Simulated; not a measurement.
# S4GaInMn, a composed functional: a self-consistent calculation at fixed positions

Program: an electronic-structure code (development build), plane waves with its own PAW datasets. The cell is a known structure type with other elements put in, at an estimated volume. It was generated, and needn't be a real material.

## Input

Lengths are in Å, energies in eV and positions fractional. Keys for the starting density, mixing and convergence are left out.

```yaml
crystal:
  lattice:
    - [3.833325, 0.0, 0.0]
    - [-1.916663, 3.319758, 0.0]
    - [0.0, 0.0, 12.459531]
  atoms:
    - { symbol: S, position: [0.0, 0.0, 0.342] }
    - { symbol: S, position: [0.3333, 0.6667, 0.102] }
    - { symbol: Ga, position: [0.3333, 0.6667, 0.286] }
    - { symbol: In, position: [0.3333, 0.6667, 0.804] }
    - { symbol: Mn, position: [0.0, 0.0, 0.537] }
    - { symbol: S, position: [0.6667, 0.3333, 0.923] }
    - { symbol: S, position: [0.3333, 0.6667, 0.611] }
kpoints:
  mp_grid: { grid: [5, 5, 2], shift: [0.0, 0.0, 0.0] }
magnetization:
  spin_polarized: false
scf:
  occupations: { method: cold, width: 0.1262 }
  lower_state_search: "off"
hamiltonian:
  pseudopotentials: { kind: paw }
  xc:
    exchange: { pbe: { weight: 1.0, kappa: 0.972, mu: 0.1612 } }
    correlation: { pbe: { weight: 1.0, beta: 0.0887 } }
basis:
  ecutwfc: 420
```

## Result

- Free energy: -16725.9178 eV per cell, -2389.4168 eV per atom (its zero depends on the PAW datasets)
- Energy extrapolated to zero smearing: -16725.9178 eV per cell
- Valence electrons: 65
- k-points at the start of the run: 18
- Spin: not polarised

Electrons near each atom are the smooth valence density's integral over a sphere (radii in Å: S 1.32, Ga 1.40, In 1.40, Mn 1.40). The spheres may overlap, only waves up to 11 Å⁻¹ are summed, and the values aren't ionic charges.

| Atom | Electrons |
|---|---|
| S 1 | 5.44 |
| S 2 | 5.02 |
| Ga 3 | 12.26 |
| In 4 | 11.42 |
| Mn 5 | 14.34 |
| S 6 | 5.09 |
| S 7 | 5.40 |

Long-wave Fourier components of the smooth valence density, as its integral over the cell times exp(-iG·r), in electrons:

| h k l | d, Å | Re | Im |
|---|---|---|---|
| 0 0 1 | 12.460 | -10.7 | 0.94 |
| 0 0 2 | 6.230 | -3.78 | 4.74 |
| 0 0 3 | 4.153 | -6.15 | 13.9 |
| 0 1 0 | 3.320 | 0.71 | 17.8 |
| 1 0 0 | 3.320 | 0.71 | -17.8 |
| 1 -1 0 | 3.320 | 0.70 | 17.8 |
| 0 1 1 | 3.208 | -11.1 | -1.57 |
| 0 1 -1 | 3.208 | -16.1 | -1.74 |
| 1 0 1 | 3.208 | -16.1 | 1.74 |
| 1 0 -1 | 3.208 | -11.1 | 1.57 |
| 1 -1 1 | 3.208 | -11.2 | -1.57 |
| 1 -1 -1 | 3.208 | -16.1 | -1.74 |
| 0 0 4 | 3.115 | 5.65 | -25.1 |
| 0 1 2 | 2.930 | 12.3 | -17.3 |

This state isn't known to be the ground state.
